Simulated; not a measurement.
# SrSn2Ag2, PBE: a self-consistent calculation at fixed positions

Program: an electronic-structure code (development build), plane waves with its own PAW datasets. The cell is strained, with displaced atoms. It was generated, and needn't be a real material.

## Input

Lengths are in Å, energies in eV and positions fractional. Keys for the starting density, mixing and convergence are left out.

```yaml
crystal:
  lattice:
    - [0.048281, 4.794952, -0.015206]
    - [4.818348, 0.048281, -0.018121]
    - [2.456072, 2.440713, -6.035523]
  atoms:
    - { symbol: Sr, position: [0.974748, 0.033184, 0.020103] }
    - { symbol: Sn, position: [0.400277, 0.435804, 0.232951] }
    - { symbol: Sn, position: [0.6661, 0.638587, 0.75181] }
    - { symbol: Ag, position: [0.793639, 0.281745, 0.430362] }
    - { symbol: Ag, position: [0.300413, 0.76584, 0.500487] }
kpoints:
  mp_grid: { grid: [4, 4, 3], shift: [0.5, 0.0, 0.0] }
magnetization:
  spin_polarized: false
scf:
  occupations: { method: fermi_dirac, width: 0.0156 }
  lower_state_search: "off"
hamiltonian:
  pseudopotentials: { kind: paw }
  xc: pbe
basis:
  ecutwfc: 420
```

## Result

- Free energy: -30775.1777 eV per cell, -6155.0355 eV per atom (its zero depends on the PAW datasets)
- Energy extrapolated to zero smearing: -30775.1764 eV per cell
- Valence electrons: 76
- k-points at the start of the run: 24
- Spin: not polarised

Electrons near each atom are the smooth valence density's integral over a sphere (radii in Å: Sr 1.40, Sn 1.40, Ag 1.40). The spheres may overlap, only waves up to 11 Å⁻¹ are summed, and the values aren't ionic charges.

| Atom | Electrons |
|---|---|
| Sr 1 | 7.97 |
| Sn 2 | 12.33 |
| Sn 3 | 12.22 |
| Ag 4 | 18.07 |
| Ag 5 | 18.03 |

Long-wave Fourier components of the smooth valence density, as its integral over the cell times exp(-iG·r), in electrons:

| h k l | d, Å | Re | Im |
|---|---|---|---|
| 0 0 1 | 6.019 | -23.2 | -8.09 |
| 0 1 1 | 4.484 | -12.5 | -0.01 |
| 1 0 1 | 4.463 | -2.37 | 2.30 |
| 0 1 0 | 4.461 | -11.8 | 2.83 |
| 1 0 0 | 4.444 | -8.11 | 4.20 |
| 1 1 1 | 3.433 | -4.47 | -1.78 |
| 1 -1 0 | 3.365 | -4.63 | 6.27 |
| 0 1 2 | 3.095 | 25.7 | -1.00 |
| 1 0 2 | 3.086 | 2.89 | -3.13 |
| 0 1 -1 | 3.072 | 19.8 | -5.37 |
| 1 0 -1 | 3.068 | 11.3 | 0.91 |
| 0 0 2 | 3.009 | 8.99 | 6.89 |
| 1 1 2 | 2.994 | 27.7 | -1.70 |
| 1 1 0 | 2.969 | 28.5 | -11.7 |

This state isn't known to be the ground state.
